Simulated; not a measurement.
# O6Ti2La2, a composed functional: a self-consistent calculation at fixed positions

Program: an electronic-structure code (development build), plane waves with its own PAW datasets. The cell is a slab in vacuum. It was generated, and needn't be a real material.

## Input

Lengths are in Å, energies in eV and positions fractional. Keys for the starting density, mixing and convergence are left out.

```yaml
crystal:
  lattice:
    - [3.900827, 0.0, 0.0]
    - [-0.043026, 5.568653, 0.0]
    - [0.0, 0.0, 16.5672]
  atoms:
    - { symbol: O, position: [0.497193, 0.349366, 0.050797] }
    - { symbol: O, position: [0.480862, 0.856676, 0.201614] }
    - { symbol: O, position: [0.003619, 0.133925, 0.125861] }
    - { symbol: O, position: [0.992598, 0.613785, 0.286817] }
    - { symbol: O, position: [0.500893, 0.862425, 0.046676] }
    - { symbol: O, position: [0.508328, 0.347856, 0.202697] }
    - { symbol: Ti, position: [0.490364, 0.123448, 0.119933] }
    - { symbol: Ti, position: [0.470565, 0.607069, 0.294707] }
    - { symbol: La, position: [0.978943, 0.629826, 0.125018] }
    - { symbol: La, position: [0.985495, 0.094017, 0.287783] }
kpoints:
  mp_grid: { grid: [5, 3, 1], shift: [0.0, 0.5, 0.0] }
magnetization:
  spin_polarized: false
scf:
  occupations: { method: fermi_dirac }
  lower_state_search: "off"
hamiltonian:
  pseudopotentials: { kind: paw }
  xc: { exchange: r2scan, correlation: pbe }
basis:
  ecutwfc: 500
```

## Result

- Free energy: -20958.9881 eV per cell, -2095.8988 eV per atom (its zero depends on the PAW datasets)
- Energy extrapolated to zero smearing: -20958.8903 eV per cell
- Valence electrons: 82
- k-points at the start of the run: 8
- Spin: not polarised

Electrons near each atom are the smooth valence density's integral over a sphere (radii in Å: O 0.95, Ti 1.40, La 1.40). The spheres may overlap, only waves up to 11 Å⁻¹ are summed, and the values aren't ionic charges.

| Atom | Electrons |
|---|---|
| O 1 | 5.71 |
| O 2 | 5.74 |
| O 3 | 5.78 |
| O 4 | 5.78 |
| O 5 | 5.61 |
| O 6 | 5.77 |
| Ti 7 | 12.94 |
| Ti 8 | 11.28 |
| La 9 | 8.05 |
| La 10 | 8.10 |

Long-wave Fourier components of the smooth valence density, as its integral over the cell times exp(-iG·r), in electrons:

| h k l | d, Å | Re | Im |
|---|---|---|---|
| 0 0 1 | 16.567 | 28.2 | -61.9 |
| 0 0 2 | 8.284 | -22.1 | -26.7 |
| 0 1 0 | 5.569 | 0.79 | -0.54 |
| 0 0 3 | 5.522 | -1.69 | -2.08 |
| 0 1 1 | 5.279 | 7.30 | -4.67 |
| 0 1 -1 | 5.279 | 5.05 | -7.14 |
| 0 1 2 | 4.622 | -3.52 | -13.9 |
| 0 1 -2 | 4.622 | 14.4 | 3.86 |
| 0 0 4 | 4.142 | -2.14 | -18.1 |
| 0 1 3 | 3.921 | -16.0 | -0.43 |
| 0 1 -3 | 3.921 | 0.68 | 16.1 |
| 1 0 0 | 3.901 | -16.2 | -1.10 |
| 1 0 1 | 3.797 | -12.6 | 8.99 |
| 1 0 -1 | 3.797 | -10.5 | -8.69 |

This state isn't known to be the ground state.
